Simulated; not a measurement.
# Mg2Ti4O10, PBE +U: a self-consistent calculation at fixed positions

Program: an electronic-structure code (development build), plane waves with its own PAW datasets. The cell matches entry 2002319 of the Crystallography Open Database, at 0.997 times its volume per atom.

## Input

Lengths are in Å, energies in eV and positions fractional. Keys for the starting density, mixing and convergence are left out.

```yaml
crystal:
  lattice:
    - [1.87065261, 4.85920122, 0.0]
    - [1.87065261, -4.85920122, 0.0]
    - [0.0, 0.0, -9.98014395]
  atoms:
    - { symbol: Mg, position: [0.1943, 0.8057, 0.75] }
    - { symbol: Mg, position: [0.8057, 0.1943, 0.25] }
    - { symbol: Ti, position: [0.1341, 0.8659, 0.4343] }
    - { symbol: Ti, position: [0.8659, 0.1341, 0.9343] }
    - { symbol: Ti, position: [0.8659, 0.1341, 0.5657] }
    - { symbol: Ti, position: [0.1341, 0.8659, 0.0657] }
    - { symbol: O, position: [0.7775, 0.2225, 0.75] }
    - { symbol: O, position: [0.2225, 0.7775, 0.25] }
    - { symbol: O, position: [0.0458, 0.9542, 0.886] }
    - { symbol: O, position: [0.9542, 0.0458, 0.386] }
    - { symbol: O, position: [0.9542, 0.0458, 0.114] }
    - { symbol: O, position: [0.0458, 0.9542, 0.614] }
    - { symbol: O, position: [0.313, 0.687, 0.9362] }
    - { symbol: O, position: [0.687, 0.313, 0.4362] }
    - { symbol: O, position: [0.687, 0.313, 0.0638] }
    - { symbol: O, position: [0.313, 0.687, 0.5638] }
kpoints:
  mp_grid: { grid: [5, 5, 2], shift: [0.5, 0.5, 0.5] }
magnetization:
  spin_polarized: true
scf:
  occupations: { method: fermi_dirac, width: 0.0237 }
hamiltonian:
  pseudopotentials: { kind: paw }
  xc: pbe
  hubbard:
    projectors: all-electron-ortho-atomic
    sites: [{ species: Ti, l: d, u_eff: 5.32 }]
basis:
  ecutwfc: 420
```

## Result

- Free energy: -19526.0261 eV per cell, -1220.3766 eV per atom (its zero depends on the PAW datasets)
- Energy extrapolated to zero smearing: -19526.0261 eV per cell
- Valence electrons: 128
- k-points at the start of the run: 9
- Spin: collinear, with every site's spin moment under 0.01 μB

Electrons near each atom are the smooth valence density's integral over a sphere (radii in Å: Mg 1.40, Ti 1.40, O 0.95). The spheres may overlap, only waves up to 11 Å⁻¹ are summed, and the values aren't ionic charges.

| Atom | Electrons |
|---|---|
| Mg 1 | 9.83 |
| Mg 2 | 9.83 |
| Ti 3 | 11.90 |
| Ti 4 | 11.90 |
| Ti 5 | 11.90 |
| Ti 6 | 11.90 |
| O 7 | 5.79 |
| O 8 | 5.79 |
| O 9 | 5.81 |
| O 10 | 5.81 |
| O 11 | 5.81 |
| O 12 | 5.81 |
| O 13 | 5.83 |
| O 14 | 5.83 |
| O 15 | 5.83 |
| O 16 | 5.83 |

Long-wave Fourier components of the smooth valence density, as its integral over the cell times exp(-iG·r), in electrons:

| h k l | d, Å | Re | Im |
|---|---|---|---|
| 0 0 2 | 4.990 | 16.0 | 0.00 |
| 1 -1 0 | 4.859 | -24.4 | 0.00 |
| 1 -1 1 | 4.369 | -5.56 | 0.00 |
| 1 -1 -1 | 4.369 | 5.56 | 0.00 |
| 0 1 0 | 3.491 | 39.1 | 0.00 |
| 1 0 0 | 3.491 | 39.1 | 0.00 |
| 1 -1 2 | 3.481 | 11.1 | 0.00 |
| 1 -1 -2 | 3.481 | 11.1 | 0.00 |
| 0 1 1 | 3.296 | -5.81 | 0.00 |
| 0 1 -1 | 3.296 | 5.81 | 0.00 |
| 1 0 1 | 3.296 | 5.81 | 0.00 |
| 1 0 -1 | 3.296 | -5.81 | 0.00 |
| 0 1 2 | 2.861 | 3.63 | 0.00 |
| 0 1 -2 | 2.861 | 3.63 | 0.00 |

This state isn't known to be the ground state.
